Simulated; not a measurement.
# Se2Cu2Ce2O2, PBE +U: a self-consistent calculation at fixed positions

Program: an electronic-structure code (development build), plane waves with its own PAW datasets. The cell is a known structure type with other elements put in, at an estimated volume. It was generated, and needn't be a real material.

## Input

Lengths are in Å, energies in eV and positions fractional. Keys for the starting density, mixing and convergence are left out.

```yaml
crystal:
  lattice:
    - [4.045991, 0.0, 0.0]
    - [0.0, 4.045991, 0.0]
    - [0.0, 0.0, 8.609645]
  atoms:
    - { symbol: Se, position: [0.25, 0.25, 0.67] }
    - { symbol: Se, position: [0.75, 0.75, 0.33] }
    - { symbol: Cu, position: [0.25, 0.75, 0.5] }
    - { symbol: Cu, position: [0.75, 0.25, 0.5] }
    - { symbol: Ce, position: [0.25, 0.25, 0.1508] }
    - { symbol: Ce, position: [0.75, 0.75, 0.8492] }
    - { symbol: O, position: [0.25, 0.75, 0.0] }
    - { symbol: O, position: [0.75, 0.25, 0.0] }
kpoints:
  mp_grid: { grid: [5, 5, 2], shift: [0.5, 0.5, 0.5] }
magnetization:
  spin_polarized: true
  magnetic_field: 26.4
scf:
  occupations: { method: fermi_dirac }
hamiltonian:
  pseudopotentials: { kind: paw }
  xc: pbe
  hubbard:
    projectors: all-electron-ortho-atomic
    sites:
      - { species: Ce, l: f, u: 3.43, j: 0.83 }
      - { species: Cu, l: d, u: 7.74, j: 0.49 }
basis:
  ecutwfc: 420
```

## Result

- Free energy: -38482.9304 eV per cell, -4810.3663 eV per atom (its zero depends on the PAW datasets)
- Energy extrapolated to zero smearing: -38482.9303 eV per cell
- Valence electrons: 106
- k-points at the start of the run: 25 (the crystal's symmetry wasn't imposed)
- Spin: collinear
- Total spin moment of the cell: about 2.0 μB

Electrons near each atom are the smooth valence density's integral over a sphere (radii in Å: Se 1.40, Cu 1.40, Ce 1.40, O 0.95). The spheres may overlap, only waves up to 11 Å⁻¹ are summed, and the values aren't ionic charges. The spin moments are the program's own, from other spheres that don't overlap.

| Atom | Electrons | Spin moment, μB |
|---|---|---|
| Se 1 | 15.17 | 0.00 |
| Se 2 | 15.17 | 0.00 |
| Cu 3 | 18.56 | 0.00 |
| Cu 4 | 18.56 | 0.00 |
| Ce 5 | 9.37 | 0.93 |
| Ce 6 | 9.37 | 0.93 |
| O 7 | 5.69 | -0.01 |
| O 8 | 5.69 | -0.01 |

Long-wave Fourier components of the smooth valence density, as its integral over the cell times exp(-iG·r), in electrons:

| h k l | d, Å | Re | Im |
|---|---|---|---|
| 0 0 1 | 8.610 | -27.3 | 0.00 |
| 0 0 2 | 4.305 | 25.2 | 0.00 |
| 0 1 1 | 3.662 | 11.5 | 0.00 |
| 0 1 -1 | 3.662 | -11.5 | 0.00 |
| 1 0 1 | 3.662 | 11.5 | 0.00 |
| 1 0 -1 | 3.662 | -11.5 | 0.00 |
| 0 1 2 | 2.948 | -26.7 | 0.00 |
| 0 1 -2 | 2.948 | 26.7 | 0.00 |
| 1 0 2 | 2.948 | -26.7 | 0.00 |
| 1 0 -2 | 2.948 | 26.7 | 0.00 |
| 0 0 3 | 2.870 | -6.93 | 0.00 |
| 1 1 0 | 2.861 | 7.81 | 0.00 |
| 1 -1 0 | 2.861 | -7.81 | 0.00 |
| 1 1 1 | 2.715 | -14.1 | 0.00 |

This state isn't known to be the ground state. An open f shell has many self-consistent states, and a run often ends in a higher one.
